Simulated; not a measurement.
# Br4Zn8N4, PBE: a self-consistent calculation at fixed positions

Program: an electronic-structure code (development build), plane waves with its own PAW datasets. The cell is a slab in vacuum. It was generated, and needn't be a real material.

## Input

Lengths are in Å, energies in eV and positions fractional. Keys for the starting density, mixing and convergence are left out.

```yaml
crystal:
  lattice:
    - [6.173165, 0.0, 0.0]
    - [0.24555, 7.771903, 0.0]
    - [0.0, 0.0, 16.755593]
  atoms:
    - { symbol: Br, position: [0.416311, 0.379791, 0.132027] }
    - { symbol: Br, position: [0.563636, 0.611372, 0.314327] }
    - { symbol: Br, position: [0.063427, 0.869829, 0.316463] }
    - { symbol: Br, position: [0.911937, 0.118564, 0.128787] }
    - { symbol: Zn, position: [0.61508, 0.676483, 0.1225] }
    - { symbol: Zn, position: [0.344145, 0.308123, 0.301223] }
    - { symbol: Zn, position: [0.852572, 0.168005, 0.301975] }
    - { symbol: Zn, position: [0.118235, 0.81349, 0.120443] }
    - { symbol: Zn, position: [0.461707, 0.963186, 0.234539] }
    - { symbol: Zn, position: [0.514816, 0.029031, 0.049742] }
    - { symbol: Zn, position: [0.029812, 0.464991, 0.049458] }
    - { symbol: Zn, position: [0.964685, 0.521099, 0.235254] }
    - { symbol: "N", position: [0.426675, 0.865944, 0.130794] }
    - { symbol: "N", position: [0.54218, 0.111639, 0.314668] }
    - { symbol: "N", position: [0.064282, 0.363219, 0.315362] }
    - { symbol: "N", position: [0.92158, 0.626786, 0.133301] }
kpoints:
  mp_grid: { grid: [3, 3, 1], shift: [0.5, 0.5, 0.0] }
magnetization:
  spin_polarized: false
scf:
  occupations: { method: fermi_dirac }
  lower_state_search: "off"
hamiltonian:
  pseudopotentials: { kind: paw }
  xc: pbe
basis:
  ecutwfc: 420
```

## Result

- Free energy: -39219.3376 eV per cell, -2451.2086 eV per atom (its zero depends on the PAW datasets)
- Energy extrapolated to zero smearing: -39219.1651 eV per cell
- Valence electrons: 144
- k-points at the start of the run: 5
- Spin: not polarised

Electrons near each atom are the smooth valence density's integral over a sphere (radii in Å: Br 1.40, Zn 1.40, N 1.02). The spheres may overlap, only waves up to 11 Å⁻¹ are summed, and the values aren't ionic charges.

| Atom | Electrons |
|---|---|
| Br 1 | 6.03 |
| Br 2 | 5.99 |
| Br 3 | 6.01 |
| Br 4 | 6.02 |
| Zn 5 | 11.68 |
| Zn 6 | 11.78 |
| Zn 7 | 11.31 |
| Zn 8 | 11.47 |
| Zn 9 | 11.67 |
| Zn 10 | 11.07 |
| Zn 11 | 11.03 |
| Zn 12 | 11.57 |
| N 13 | 4.92 |
| N 14 | 4.73 |
| N 15 | 4.78 |
| N 16 | 4.88 |

Long-wave Fourier components of the smooth valence density, as its integral over the cell times exp(-iG·r), in electrons:

| h k l | d, Å | Re | Im |
|---|---|---|---|
| 0 0 1 | 16.756 | 40.5 | -108 |
| 0 0 2 | 8.378 | -37.7 | -32.1 |
| 0 1 0 | 7.772 | 0.68 | 0.05 |
| 0 1 1 | 7.050 | -2.62 | 14.7 |
| 0 1 -1 | 7.050 | 0.95 | 15.9 |
| 1 0 0 | 6.170 | -0.14 | -2.02 |
| 1 0 1 | 5.790 | -1.65 | -0.49 |
| 1 0 -1 | 5.790 | 0.77 | -0.72 |
| 0 1 2 | 5.698 | 26.8 | 9.60 |
| 0 1 -2 | 5.698 | -27.8 | 6.46 |
| 0 0 3 | 5.585 | 13.3 | -6.60 |
| 1 0 2 | 4.968 | 0.13 | 0.62 |
| 1 0 -2 | 4.968 | -0.05 | -0.85 |
| 1 1 0 | 4.909 | -27.0 | -1.53 |

This state isn't known to be the ground state.
